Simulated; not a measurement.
# OsC, RPBE: a self-consistent calculation at fixed positions

Program: an electronic-structure code (development build), plane waves with its own PAW datasets. The cell is a known structure type with other elements put in, at an estimated volume. It was generated, and needn't be a real material.

## Input

Lengths are in Å, energies in eV and positions fractional. Keys for the starting density, mixing and convergence are left out.

```yaml
crystal:
  lattice:
    - [3.307728, 0.0, 0.0]
    - [0.0, 3.307728, 0.0]
    - [0.0, 0.0, 3.307728]
  atoms:
    - { symbol: Os, position: [0.0, 0.0, 0.0] }
    - { symbol: C, position: [0.5, 0.5, 0.5] }
kpoints:
  mp_grid: { grid: [5, 5, 5], shift: [0.0, 0.0, 0.0] }
magnetization:
  spin_polarized: false
scf:
  occupations: { method: fermi_dirac }
  lower_state_search: "off"
hamiltonian:
  pseudopotentials: { kind: paw }
  xc: rpbe
basis:
  ecutwfc: 420
```

## Result

- Free energy: -11642.2358 eV per cell, -5821.1179 eV per atom (its zero depends on the PAW datasets)
- Energy extrapolated to zero smearing: -11642.1655 eV per cell
- Valence electrons: 20
- k-points at the start of the run: 10
- Spin: not polarised

Electrons near each atom are the smooth valence density's integral over a sphere (radii in Å: Os 1.40, C 1.06). The spheres may overlap, only waves up to 11 Å⁻¹ are summed, and the values aren't ionic charges.

| Atom | Electrons |
|---|---|
| Os 1 | 14.03 |
| C 2 | 3.00 |

Long-wave Fourier components of the smooth valence density, as its integral over the cell times exp(-iG·r), in electrons:

| h k l | d, Å | Re | Im |
|---|---|---|---|
| 0 0 1 | 3.308 | 7.39 | 0.00 |
| 0 1 0 | 3.308 | 7.39 | 0.00 |
| 1 0 0 | 3.308 | 7.39 | 0.00 |
| 0 1 1 | 2.339 | 8.04 | 0.00 |
| 0 1 -1 | 2.339 | 8.04 | 0.00 |
| 1 0 1 | 2.339 | 8.04 | 0.00 |
| 1 0 -1 | 2.339 | 8.04 | 0.00 |
| 1 1 0 | 2.339 | 8.04 | 0.00 |
| 1 -1 0 | 2.339 | 8.04 | 0.00 |
| 1 1 1 | 1.910 | 3.87 | 0.00 |
| 1 1 -1 | 1.910 | 3.87 | 0.00 |
| 1 -1 1 | 1.910 | 3.87 | 0.00 |
| 1 -1 -1 | 1.910 | 3.87 | 0.00 |
| 0 0 2 | 1.654 | 3.98 | 0.00 |

This state isn't known to be the ground state.
